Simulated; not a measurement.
# Gd2PtSi4Al6, PBE: a self-consistent calculation at fixed positions

Program: an electronic-structure code (development build), plane waves with its own PAW datasets. The cell is a slab in vacuum. It was generated, and needn't be a real material.

## Input

Lengths are in Å, energies in eV and positions fractional. Keys for the starting density, mixing and convergence are left out.

```yaml
crystal:
  lattice:
    - [4.327031, 0.0, 0.0]
    - [-2.208679, -3.660931, 0.0]
    - [0.0, 0.0, 27.552244]
  atoms:
    - { symbol: Gd, position: [0.730886, 0.256695, 0.342764] }
    - { symbol: Gd, position: [0.702885, 0.243773, 0.604077] }
    - { symbol: Pt, position: [0.073828, 0.889545, 0.155552] }
    - { symbol: Si, position: [0.057438, 0.903018, 0.413798] }
    - { symbol: Si, position: [0.407089, 0.61204, 0.531467] }
    - { symbol: Si, position: [0.370351, 0.542732, 0.287976] }
    - { symbol: Si, position: [0.777985, 0.27576, 0.033774] }
    - { symbol: Al, position: [0.419344, 0.562224, 0.440162] }
    - { symbol: Al, position: [0.064372, 0.916367, 0.510189] }
    - { symbol: Al, position: [0.402084, 0.579685, 0.184619] }
    - { symbol: Al, position: [0.767311, 0.258471, 0.134274] }
    - { symbol: Al, position: [0.060878, 0.871442, 0.253412] }
    - { symbol: Al, position: [0.082816, 0.900425, 0.064586] }
kpoints:
  mp_grid: { grid: [5, 5, 1], shift: [0.0, 0.0, 0.0] }
magnetization:
  spin_polarized: false
scf:
  occupations: { method: fermi_dirac }
  lower_state_search: "off"
hamiltonian:
  pseudopotentials: { kind: paw }
  xc: pbe
basis:
  ecutwfc: 420
```

## Result

- Free energy: -36944.6232 eV per cell, -2841.8941 eV per atom (its zero depends on the PAW datasets)
- Energy extrapolated to zero smearing: -36943.6462 eV per cell
- Valence electrons: 88
- k-points at the start of the run: 13
- Spin: not polarised

Electrons near each atom are the smooth valence density's integral over a sphere (radii in Å: Gd 1.40, Pt 1.40, Si 1.40, Al 1.40). The spheres may overlap, only waves up to 11 Å⁻¹ are summed, and the values aren't ionic charges.

| Atom | Electrons |
|---|---|
| Gd 1 | 15.85 |
| Gd 2 | 15.76 |
| Pt 3 | 17.31 |
| Si 4 | 3.34 |
| Si 5 | 3.40 |
| Si 6 | 3.36 |
| Si 7 | 3.06 |
| Al 8 | 2.08 |
| Al 9 | 2.07 |
| Al 10 | 2.16 |
| Al 11 | 2.30 |
| Al 12 | 1.97 |
| Al 13 | 2.07 |

Long-wave Fourier components of the smooth valence density, as its integral over the cell times exp(-iG·r), in electrons:

| h k l | d, Å | Re | Im |
|---|---|---|---|
| 0 0 1 | 27.552 | -18.2 | -34.7 |
| 0 0 2 | 13.776 | -1.78 | -20.1 |
| 0 0 3 | 9.184 | 1.57 | 5.74 |
| 0 0 4 | 6.888 | -29.9 | -10.9 |
| 0 0 5 | 5.510 | 12.4 | 23.5 |
| 0 0 6 | 4.592 | 14.6 | 8.66 |
| 0 0 7 | 3.936 | 6.00 | -26.3 |
| 1 -1 0 | 3.745 | -16.8 | -15.9 |
| 1 -1 1 | 3.711 | 5.27 | -6.66 |
| 1 -1 -1 | 3.711 | 23.6 | -1.62 |
| 1 0 0 | 3.705 | 6.80 | 15.6 |
| 1 0 1 | 3.672 | 7.88 | -25.6 |
| 1 0 -1 | 3.672 | 14.2 | -4.25 |
| 0 1 0 | 3.661 | 8.29 | -13.6 |

This state isn't known to be the ground state.
